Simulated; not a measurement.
# Be2Cu, a composed functional: a self-consistent calculation at fixed positions

Program: an electronic-structure code (development build), plane waves with its own PAW datasets. The cell is a crystal's, with a point defect. It was generated, and needn't be a real material.

## Input

Lengths are in Å, energies in eV and positions fractional. Keys for the starting density, mixing and convergence are left out.

```yaml
crystal:
  lattice:
    - [2.733771, -0.036868, -2.773445]
    - [-0.028463, 2.686344, 0.008405]
    - [2.705732, -0.020057, 2.745406]
  atoms:
    - { symbol: Be, position: [0.127255, 0.983081, 0.038726] }
    - { symbol: Be, position: [0.391166, 0.052149, 0.390631] }
    - { symbol: Cu, position: [0.969722, 0.550738, 0.46655] }
kpoints:
  mp_grid: { grid: [5, 7, 5], shift: [0.0, 0.5, 0.0] }
magnetization:
  spin_polarized: false
scf:
  occupations: { method: fermi_dirac }
  lower_state_search: "off"
hamiltonian:
  pseudopotentials: { kind: paw }
  xc: { exchange: { rpbe: 0.22, pbe: 0.78 }, correlation: lda }
basis:
  ecutwfc: 420
```

## Result

- Free energy: -6847.7636 eV per cell, -2282.5879 eV per atom (its zero depends on the PAW datasets)
- Energy extrapolated to zero smearing: -6847.7472 eV per cell
- Valence electrons: 23
- k-points at the start of the run: 88
- Spin: not polarised

Electrons near each atom are the smooth valence density's integral over a sphere (radii in Å: Be 1.31, Cu 1.40). The spheres may overlap, only waves up to 11 Å⁻¹ are summed, and the values aren't ionic charges.

| Atom | Electrons |
|---|---|
| Be 1 | 2.02 |
| Be 2 | 2.11 |
| Cu 3 | 18.81 |

Long-wave Fourier components of the smooth valence density, as the integral over the cell of the density times exp(-iG·r), in electrons:

| h k l | d, Å | Re | Im |
|---|---|---|---|
| 1 0 0 | 3.893 | 15.7 | 1.67 |
| 0 0 1 | 3.854 | -15.5 | -4.25 |
| 1 0 -1 | 2.759 | -13.1 | 0.16 |
| 1 0 1 | 2.719 | -12.7 | -5.36 |
| 0 1 0 | 2.686 | -12.3 | 4.26 |
| 1 -1 0 | 2.231 | -10.7 | -6.23 |
| 0 1 -1 | 2.215 | 10.5 | -5.98 |
| 0 1 1 | 2.193 | 12.0 | -1.46 |
| 1 1 0 | 2.191 | -12.0 | 1.40 |
| 2 0 0 | 1.947 | 10.2 | 3.96 |
| 1 -1 1 | 1.931 | 8.21 | 7.24 |
| 1 -1 -1 | 1.930 | 10.6 | 3.24 |
| 0 0 2 | 1.927 | 9.85 | 4.51 |
| 1 1 -1 | 1.919 | 10.4 | -3.65 |

This state isn't known to be the ground state.
